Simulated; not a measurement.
# Cu4ScAs2, r2SCAN: a self-consistent calculation at fixed positions

Program: an electronic-structure code (development build), plane waves with its own PAW datasets. The cell is a known structure type with other elements put in, at an estimated volume. It was generated, and needn't be a real material.

## Input

Lengths are in Å, energies in eV and positions fractional. Keys for the starting density, mixing and convergence are left out.

```yaml
crystal:
  lattice:
    - [4.035233, 0.0, 0.0]
    - [-2.017617, 3.49462, 0.0]
    - [-2.017617, 1.164873, 7.445357]
  atoms:
    - { symbol: Cu, position: [0.4378, 0.5622, 0.3134] }
    - { symbol: Cu, position: [0.5622, 0.4378, 0.6866] }
    - { symbol: Cu, position: [0.1435, 0.8565, 0.4305] }
    - { symbol: Cu, position: [0.8565, 0.1435, 0.5695] }
    - { symbol: Sc, position: [0.0, 0.0, 0.0] }
    - { symbol: As, position: [0.2493, 0.7507, 0.7479] }
    - { symbol: As, position: [0.7507, 0.2493, 0.2521] }
kpoints:
  mp_grid: { grid: [5, 5, 3], shift: [0.5, 0.5, 0.0] }
magnetization:
  spin_polarized: false
scf:
  occupations: { method: fermi_dirac }
  lower_state_search: "off"
hamiltonian:
  pseudopotentials: { kind: paw }
  xc: r2scan
basis:
  ecutwfc: 500
```

## Result

- Free energy: -38396.9020 eV per cell, -5485.2717 eV per atom (its zero depends on the PAW datasets)
- Energy extrapolated to zero smearing: -38396.8786 eV per cell
- Valence electrons: 117
- k-points at the start of the run: 24
- Spin: not polarised

Electrons near each atom are the smooth valence density's integral over a sphere (radii in Å: Cu 1.40, Sc 1.40, As 1.40). The spheres may overlap, only waves up to 11 Å⁻¹ are summed, and the values aren't ionic charges.

| Atom | Electrons |
|---|---|
| Cu 1 | 18.91 |
| Cu 2 | 18.91 |
| Cu 3 | 18.86 |
| Cu 4 | 18.86 |
| Sc 5 | 9.25 |
| As 6 | 14.40 |
| As 7 | 14.40 |

Long-wave Fourier components of the smooth valence density, as its integral over the cell times exp(-iG·r), in electrons:

| h k l | d, Å | Re | Im |
|---|---|---|---|
| 0 0 1 | 7.445 | -37.4 | 0.00 |
| 0 0 2 | 3.723 | -17.2 | 0.00 |
| 1 -1 -1 | 3.453 | -2.39 | 0.00 |
| 0 1 0 | 3.453 | -2.40 | 0.00 |
| 1 0 0 | 3.453 | -2.40 | 0.00 |
| 1 0 -1 | 3.335 | -0.12 | 0.00 |
| 0 1 1 | 3.335 | -0.12 | 0.00 |
| 1 -1 0 | 3.335 | -0.10 | 0.00 |
| 0 1 -1 | 2.962 | 0.42 | 0.00 |
| 1 0 1 | 2.962 | 0.42 | 0.00 |
| 1 -1 -2 | 2.962 | 0.43 | 0.00 |
| 0 1 2 | 2.752 | 11.0 | 0.00 |
| 1 0 -2 | 2.752 | 11.0 | 0.00 |
| 1 -1 1 | 2.752 | 11.0 | 0.00 |

This state isn't known to be the ground state.
